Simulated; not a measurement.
# RbSi4P3, PBE: a self-consistent calculation at fixed positions

Program: an electronic-structure code (development build), plane waves with its own PAW datasets. The cell is a known structure type with other elements put in, at an estimated volume. It was generated, and needn't be a real material.

## Input

Lengths are in Å, energies in eV and positions fractional. Keys for the starting density, mixing and convergence are left out.

```yaml
crystal:
  lattice:
    - [4.150152, 0.0, 0.0]
    - [0.0, 4.150152, 0.0]
    - [0.0, 0.0, 10.294356]
  atoms:
    - { symbol: Rb, position: [0.0, 0.0, 0.5] }
    - { symbol: Si, position: [0.0, 0.5, 0.15773] }
    - { symbol: Si, position: [0.5, 0.0, 0.15773] }
    - { symbol: Si, position: [0.0, 0.5, 0.84227] }
    - { symbol: Si, position: [0.5, 0.0, 0.84227] }
    - { symbol: P, position: [0.5, 0.5, 0.28642] }
    - { symbol: P, position: [0.5, 0.5, 0.71358] }
    - { symbol: P, position: [0.0, 0.0, 0.0] }
kpoints:
  mp_grid: { grid: [4, 4, 2], shift: [0.0, 0.0, 0.5] }
magnetization:
  spin_polarized: false
scf:
  occupations: { method: fermi_dirac, width: 0.0618 }
  lower_state_search: "off"
hamiltonian:
  pseudopotentials: { kind: paw }
  xc: pbe
basis:
  ecutwfc: 420
```

## Result

- Free energy: -8075.2774 eV per cell, -1009.4097 eV per atom (its zero depends on the PAW datasets)
- Energy extrapolated to zero smearing: -8075.2536 eV per cell
- Valence electrons: 40
- k-points at the start of the run: 6
- Spin: not polarised

Electrons near each atom are the smooth valence density's integral over a sphere (radii in Å: Rb 1.40, Si 1.40, P 1.39). The spheres may overlap, only waves up to 11 Å⁻¹ are summed, and the values aren't ionic charges.

| Atom | Electrons |
|---|---|
| Rb 1 | 7.45 |
| Si 2 | 3.21 |
| Si 3 | 3.21 |
| Si 4 | 3.21 |
| Si 5 | 3.21 |
| P 6 | 4.53 |
| P 7 | 4.53 |
| P 8 | 4.48 |

Long-wave Fourier components of the smooth valence density, as its integral over the cell times exp(-iG·r), in electrons:

| h k l | d, Å | Re | Im |
|---|---|---|---|
| 0 0 1 | 10.294 | 2.11 | 0.00 |
| 0 0 2 | 5.147 | -0.48 | 0.00 |
| 0 1 0 | 4.150 | 2.77 | 0.00 |
| 1 0 0 | 4.150 | 2.77 | 0.00 |
| 0 1 1 | 3.849 | -1.40 | 0.00 |
| 0 1 -1 | 3.849 | -1.40 | 0.00 |
| 1 0 1 | 3.849 | -1.40 | 0.00 |
| 1 0 -1 | 3.849 | -1.40 | 0.00 |
| 0 0 3 | 3.432 | -5.37 | 0.00 |
| 0 1 2 | 3.231 | 10.2 | 0.00 |
| 0 1 -2 | 3.231 | 10.2 | 0.00 |
| 1 0 2 | 3.231 | 10.2 | 0.00 |
| 1 0 -2 | 3.231 | 10.2 | 0.00 |
| 1 1 0 | 2.935 | 5.20 | 0.00 |

This state isn't known to be the ground state.
